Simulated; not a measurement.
# Ir3Zr3Ge3, HSE06: a self-consistent calculation at fixed positions

Program: an electronic-structure code (development build), plane waves with its own PAW datasets. The cell is a known structure type with other elements put in, then strained and with its atoms displaced. It was generated, and needn't be a real material.

## Input

Lengths are in Å, energies in eV and positions fractional. Keys for the starting density, mixing and convergence are left out.

```yaml
crystal:
  lattice:
    - [7.0992, -0.197386, -0.194915]
    - [-3.720542, 6.12058, 0.251509]
    - [-0.097484, 0.088966, 3.456458]
  atoms:
    - { symbol: Ir, position: [0.996247, 0.005799, 0.491932] }
    - { symbol: Zr, position: [0.602186, 0.985116, 0.555843] }
    - { symbol: Zr, position: [0.399609, 0.406821, 0.475783] }
    - { symbol: Zr, position: [0.008292, 0.605155, 0.467384] }
    - { symbol: Ge, position: [0.253623, 0.977404, 0.012224] }
    - { symbol: Ge, position: [0.719565, 0.711784, 0.00779] }
    - { symbol: Ge, position: [0.02567, 0.265617, 0.974387] }
    - { symbol: Ir, position: [0.349976, 0.694202, 0.004184] }
    - { symbol: Ir, position: [0.675865, 0.335095, 0.993969] }
kpoints:
  mp_grid: { grid: [2, 2, 4], shift: [0, 0, 0] }
magnetization:
  spin_polarized: false
scf:
  occupations: { method: fermi_dirac }
hamiltonian:
  pseudopotentials: { kind: paw }
  xc: hse06
basis:
  ecutwfc: 420
```

## Result

The hybrid ran on the mesh above. Its free energy and density were then corrected to a 3×3×5 mesh, by adding the change that a PBE run showed between the two meshes.

- Free energy: -61263.7444 eV per cell, -6807.0827 eV per atom (its zero depends on the PAW datasets)
- Valence electrons: 129
- k-points at the start of the run: 12
- Spin: not polarised

Electrons near each atom are the smooth valence density's integral over a sphere (radii in Å: Ir 1.40, Zr 1.40, Ge 1.40). The spheres may overlap, only waves up to 11 Å⁻¹ are summed, and the values aren't ionic charges.

| Atom | Electrons |
|---|---|
| Ir 1 | 16.43 |
| Zr 2 | 10.31 |
| Zr 3 | 10.16 |
| Zr 4 | 10.17 |
| Ge 5 | 13.32 |
| Ge 6 | 13.39 |
| Ge 7 | 13.37 |
| Ir 8 | 16.58 |
| Ir 9 | 16.27 |

Long-wave Fourier components of the smooth valence density, as its integral over the cell times exp(-iG·r), in electrons:

| h k l | d, Å | Re | Im |
|---|---|---|---|
| 1 -1 0 | 6.252 | 4.22 | 1.68 |
| 0 1 0 | 6.009 | 4.22 | 3.60 |
| 1 0 0 | 5.963 | 3.14 | -1.03 |
| 1 -2 0 | 3.571 | 8.96 | -1.41 |
| 2 -1 0 | 3.542 | 15.0 | 6.99 |
| 0 0 1 | 3.449 | 22.5 | -0.16 |
| 1 1 0 | 3.409 | 13.8 | -14.4 |
| 2 -2 0 | 3.126 | 1.57 | 4.74 |
| 1 -1 -1 | 3.118 | -5.89 | 0.41 |
| 0 1 1 | 3.057 | -5.77 | 3.98 |
| 1 0 -1 | 3.013 | -7.28 | 0.33 |
| 0 2 0 | 3.005 | -1.82 | 2.52 |
| 2 0 0 | 2.981 | 0.70 | -4.94 |
| 1 0 1 | 2.959 | -11.8 | -1.60 |

This state isn't known to be the ground state.
